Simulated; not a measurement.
# ReO6Sr2Ca, a composed functional: a self-consistent calculation at fixed positions

Program: an electronic-structure code (development build), plane waves with its own PAW datasets. The cell is a known structure type with other elements put in, at an estimated volume. It was generated, and needn't be a real material.

## Input

Lengths are in Å, energies in eV and positions fractional. Keys for the starting density, mixing and convergence are left out.

```yaml
crystal:
  lattice:
    - [0.0, 4.059982, 4.059982]
    - [4.059982, 0.0, 4.059982]
    - [4.059982, 4.059982, 0.0]
  atoms:
    - { symbol: Re, position: [0.0, 0.0, 0.0] }
    - { symbol: O, position: [0.767, 0.233, 0.233] }
    - { symbol: O, position: [0.233, 0.767, 0.233] }
    - { symbol: O, position: [0.233, 0.767, 0.767] }
    - { symbol: O, position: [0.767, 0.233, 0.767] }
    - { symbol: O, position: [0.233, 0.233, 0.767] }
    - { symbol: O, position: [0.767, 0.767, 0.233] }
    - { symbol: Sr, position: [0.25, 0.25, 0.25] }
    - { symbol: Sr, position: [0.75, 0.75, 0.75] }
    - { symbol: Ca, position: [0.5, 0.5, 0.5] }
kpoints:
  mp_grid: { grid: [2, 2, 2], shift: [0, 0, 0] }
magnetization:
  spin_polarized: false
scf:
  occupations: { method: fermi_dirac, width: 0.117 }
hamiltonian:
  pseudopotentials: { kind: paw }
  xc:
    exchange: pbe
    correlation: pbe
    exx: { coeff: 0.306, omega: 0.22 }
basis:
  ecutwfc: 420
```

## Result

The hybrid ran on the mesh above. Its free energy and density were then corrected to a 4×4×4 mesh, by adding the change that a PBE run showed between the two meshes.

- Free energy: -23194.0290 eV per cell, -2319.4029 eV per atom (its zero depends on the PAW datasets)
- Valence electrons: 81
- k-points at the start of the run: 3
- Spin: not polarised

Electrons near each atom are the smooth valence density's integral over a sphere (radii in Å: Re 1.40, O 0.95, Sr 1.40, Ca 1.40). The spheres may overlap, only waves up to 11 Å⁻¹ are summed, and the values aren't ionic charges.

| Atom | Electrons |
|---|---|
| Re 1 | 14.95 |
| O 2 | 5.80 |
| O 3 | 5.80 |
| O 4 | 5.80 |
| O 5 | 5.80 |
| O 6 | 5.80 |
| O 7 | 5.80 |
| Sr 8 | 7.95 |
| Sr 9 | 7.95 |
| Ca 10 | 9.10 |

Long-wave Fourier components of the smooth valence density, as its integral over the cell times exp(-iG·r), in electrons:

| h k l | d, Å | Re | Im |
|---|---|---|---|
| 0 0 1 | 4.688 | 6.98 | 0.00 |
| 0 1 0 | 4.688 | 6.98 | 0.00 |
| 1 0 0 | 4.688 | 6.98 | 0.00 |
| 1 1 1 | 4.688 | 6.98 | 0.00 |
| 0 1 1 | 4.060 | 15.7 | 0.00 |
| 1 0 1 | 4.060 | 15.7 | 0.00 |
| 1 1 0 | 4.060 | 15.7 | 0.00 |
| 0 1 -1 | 2.871 | 13.3 | 0.00 |
| 1 0 -1 | 2.871 | 13.3 | 0.00 |
| 1 1 2 | 2.871 | 13.3 | 0.00 |
| 1 2 1 | 2.871 | 13.3 | 0.00 |
| 1 -1 0 | 2.871 | 13.3 | 0.00 |
| 2 1 1 | 2.871 | 13.3 | 0.00 |
| 0 1 2 | 2.448 | 0.72 | 0.00 |

This state isn't known to be the ground state.
